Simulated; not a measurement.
# MnSe, revPBE: a self-consistent calculation at fixed positions

Program: an electronic-structure code (development build), plane waves with its own PAW datasets. The cell matches entry 1538785 of the Crystallography Open Database, at 0.966 times its volume per atom.

## Input

Lengths are in Å, energies in eV and positions fractional. Keys for the starting density, mixing and convergence are left out.

```yaml
crystal:
  lattice:
    - [0.0, 2.698601, 2.698601]
    - [2.698601, 0.0, 2.698601]
    - [2.698601, 2.698601, 0.0]
  atoms:
    - { symbol: Mn, position: [0.0, 0.0, 0.0] }
    - { symbol: Se, position: [0.5, 0.5, 0.5] }
kpoints:
  mp_grid: { grid: [6, 6, 6], shift: [0.0, 0.0, 0.0] }
magnetization:
  spin_polarized: false
scf:
  occupations: { method: fermi_dirac }
  lower_state_search: "off"
hamiltonian:
  pseudopotentials: { kind: paw }
  xc: revpbe
basis:
  ecutwfc: 420
```

## Result

- Free energy: -9374.1924 eV per cell, -4687.0962 eV per atom (its zero depends on the PAW datasets)
- Energy extrapolated to zero smearing: -9374.0554 eV per cell
- Valence electrons: 31
- k-points at the start of the run: 16
- Spin: not polarised

Electrons near each atom are the smooth valence density's integral over a sphere (radii in Å: Mn 1.40, Se 1.40). The spheres may overlap, only waves up to 11 Å⁻¹ are summed, and the values aren't ionic charges.

| Atom | Electrons |
|---|---|
| Mn 1 | 14.12 |
| Se 2 | 15.02 |

Long-wave Fourier components of the smooth valence density, as its integral over the cell times exp(-iG·r), in electrons:

| h k l | d, Å | Re | Im |
|---|---|---|---|
| 1 1 1 | 3.116 | -0.51 | 0.00 |
| 0 1 0 | 3.116 | -0.51 | 0.00 |
| 1 0 0 | 3.116 | -0.51 | 0.00 |
| 0 0 1 | 3.116 | -0.51 | 0.00 |
| 0 1 1 | 2.699 | 19.7 | 0.00 |
| 1 0 1 | 2.699 | 19.7 | 0.00 |
| 1 1 0 | 2.699 | 19.7 | 0.00 |
| 1 1 2 | 1.908 | 14.6 | 0.00 |
| 1 -1 0 | 1.908 | 14.6 | 0.00 |
| 1 2 1 | 1.908 | 14.6 | 0.00 |
| 2 1 1 | 1.908 | 14.6 | 0.00 |
| 0 1 -1 | 1.908 | 14.6 | 0.00 |
| 1 0 -1 | 1.908 | 14.6 | 0.00 |
| 0 2 1 | 1.627 | -0.25 | 0.00 |

This state isn't known to be the ground state.
